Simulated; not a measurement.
# Ni5Eu, r2SCAN: a self-consistent calculation at fixed positions

Program: an electronic-structure code (development build), plane waves with its own PAW datasets. The cell matches entry 1525166 of the Crystallography Open Database, at 0.998 times its volume per atom.

## Input

Lengths are in Å, energies in eV and positions fractional. Keys for the starting density, mixing and convergence are left out.

```yaml
crystal:
  lattice:
    - [2.45851, 4.258259, 0.0]
    - [-2.45851, 4.258259, 0.0]
    - [0.0, 0.0, 3.928619]
  atoms:
    - { symbol: Ni, position: [0.3333, 0.3334, 0.0] }
    - { symbol: Ni, position: [0.6666, 0.6667, 0.0] }
    - { symbol: Eu, position: [0.0, 0.0, 0.0] }
    - { symbol: Ni, position: [0.5, 0.5, 0.5] }
    - { symbol: Ni, position: [0.5, 0.0, 0.5] }
    - { symbol: Ni, position: [0.0, 0.5, 0.5] }
kpoints:
  mp_grid: { grid: [4, 4, 5], shift: [0.0, 0.0, 0.5] }
magnetization:
  spin_polarized: false
scf:
  occupations: { method: gaussian, width: 0.0961 }
  lower_state_search: "off"
hamiltonian:
  pseudopotentials: { kind: paw }
  xc: r2scan
basis:
  ecutwfc: 500
```

## Result

- Free energy: -38000.2804 eV per cell, -6333.3801 eV per atom (its zero depends on the PAW datasets)
- Energy extrapolated to zero smearing: -38000.2633 eV per cell
- Valence electrons: 107
- k-points at the start of the run: 21
- Spin: not polarised

Electrons near each atom are the smooth valence density's integral over a sphere (radii in Å: Ni 1.38, Eu 1.40). The spheres may overlap, only waves up to 11 Å⁻¹ are summed, and the values aren't ionic charges.

| Atom | Electrons |
|---|---|
| Ni 1 | 17.93 |
| Ni 2 | 17.93 |
| Eu 3 | 14.79 |
| Ni 4 | 17.93 |
| Ni 5 | 17.93 |
| Ni 6 | 17.93 |

Long-wave Fourier components of the smooth valence density, as its integral over the cell times exp(-iG·r), in electrons:

| h k l | d, Å | Re | Im |
|---|---|---|---|
| 0 1 0 | 4.258 | -18.8 | 0.00 |
| 1 0 0 | 4.258 | -18.8 | 0.00 |
| 1 1 0 | 4.258 | -18.8 | 0.00 |
| 0 0 1 | 3.929 | -3.34 | 0.00 |
| 0 1 1 | 2.888 | 9.23 | 0.00 |
| 0 1 -1 | 2.888 | 9.23 | 0.00 |
| 1 0 1 | 2.888 | 9.23 | 0.00 |
| 1 0 -1 | 2.888 | 9.23 | 0.00 |
| 1 1 1 | 2.888 | 9.23 | 0.00 |
| 1 1 -1 | 2.888 | 9.23 | 0.00 |
| 1 -1 0 | 2.458 | 19.9 | 0.02 |
| 1 2 0 | 2.458 | 19.9 | -0.01 |
| 2 1 0 | 2.458 | 19.9 | 0.01 |
| 0 2 0 | 2.129 | 28.4 | 0.01 |

A later search on this cell and these settings reached a state 33 meV per atom lower, so the state above isn't the ground state.
